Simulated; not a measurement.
# MnPtSb, r2SCAN0: a self-consistent calculation at fixed positions

Program: an electronic-structure code (development build), plane waves with its own PAW datasets. The cell is strained, with displaced atoms. It was generated, and needn't be a real material.

## Input

Lengths are in Å, energies in eV and positions fractional. Keys for the starting density, mixing and convergence are left out.

```yaml
crystal:
  lattice:
    - [-0.086629, 3.158117, 3.267998]
    - [3.133406, 0.005856, 3.175513]
    - [3.086762, 3.018988, 0.052501]
  atoms:
    - { symbol: Mn, position: [0.255466, 0.253258, 0.246854], spin: 4.5 }
    - { symbol: Pt, position: [0.496495, 0.497232, 0.495116] }
    - { symbol: Sb, position: [0.003976, 0.997152, 0.981064] }
kpoints:
  mp_grid: { grid: [3, 3, 3], shift: [0, 0, 0] }
magnetization:
  spin_polarized: true
scf:
  occupations: { method: fermi_dirac }
hamiltonian:
  pseudopotentials: { kind: paw }
  xc: r2scan0
basis:
  ecutwfc: 500
```

## Result

The hybrid ran on the mesh above. Its free energy and density were then corrected to a 5×5×5 mesh, by adding the change that an r2SCAN run showed between the two meshes.

- Free energy: -22935.5141 eV per cell, -7645.1714 eV per atom (its zero depends on the PAW datasets)
- Valence electrons: 48
- k-points at the start of the run: 14
- Spin: collinear
- Total spin moment of the cell: about 4.0 μB

Electrons near each atom are the smooth valence density's integral over a sphere (radii in Å: Mn 1.40, Pt 1.40, Sb 1.40). The spheres may overlap, only waves up to 11 Å⁻¹ are summed, and the values aren't ionic charges. The spin moments are the program's own, from other spheres that don't overlap.

| Atom | Electrons | Spin moment, μB |
|---|---|---|
| Mn 1 | 14.27 | 4.14 |
| Pt 2 | 16.97 | -0.02 |
| Sb 3 | 13.12 | -0.21 |

Long-wave Fourier components of the smooth valence density, as its integral over the cell times exp(-iG·r), in electrons:

| h k l | d, Å | Re | Im |
|---|---|---|---|
| 1 0 0 | 3.753 | -2.96 | -12.1 |
| 1 1 1 | 3.617 | -2.14 | 11.6 |
| 0 1 0 | 3.610 | -2.75 | -11.4 |
| 0 0 1 | 3.536 | -2.34 | -10.4 |
| 1 1 0 | 3.193 | 10.1 | 0.99 |
| 0 1 1 | 3.151 | 9.87 | 1.81 |
| 1 0 1 | 3.081 | 9.68 | 1.59 |
| 2 1 1 | 2.270 | 23.0 | 0.73 |
| 1 0 -1 | 2.255 | 22.8 | -1.47 |
| 1 -1 0 | 2.251 | 22.9 | -0.36 |
| 1 2 1 | 2.230 | 22.5 | 1.06 |
| 0 1 -1 | 2.168 | 21.8 | -1.07 |
| 1 1 2 | 2.158 | 21.5 | 2.06 |
| 2 1 0 | 1.956 | 0.23 | 6.73 |

This state isn't known to be the ground state.
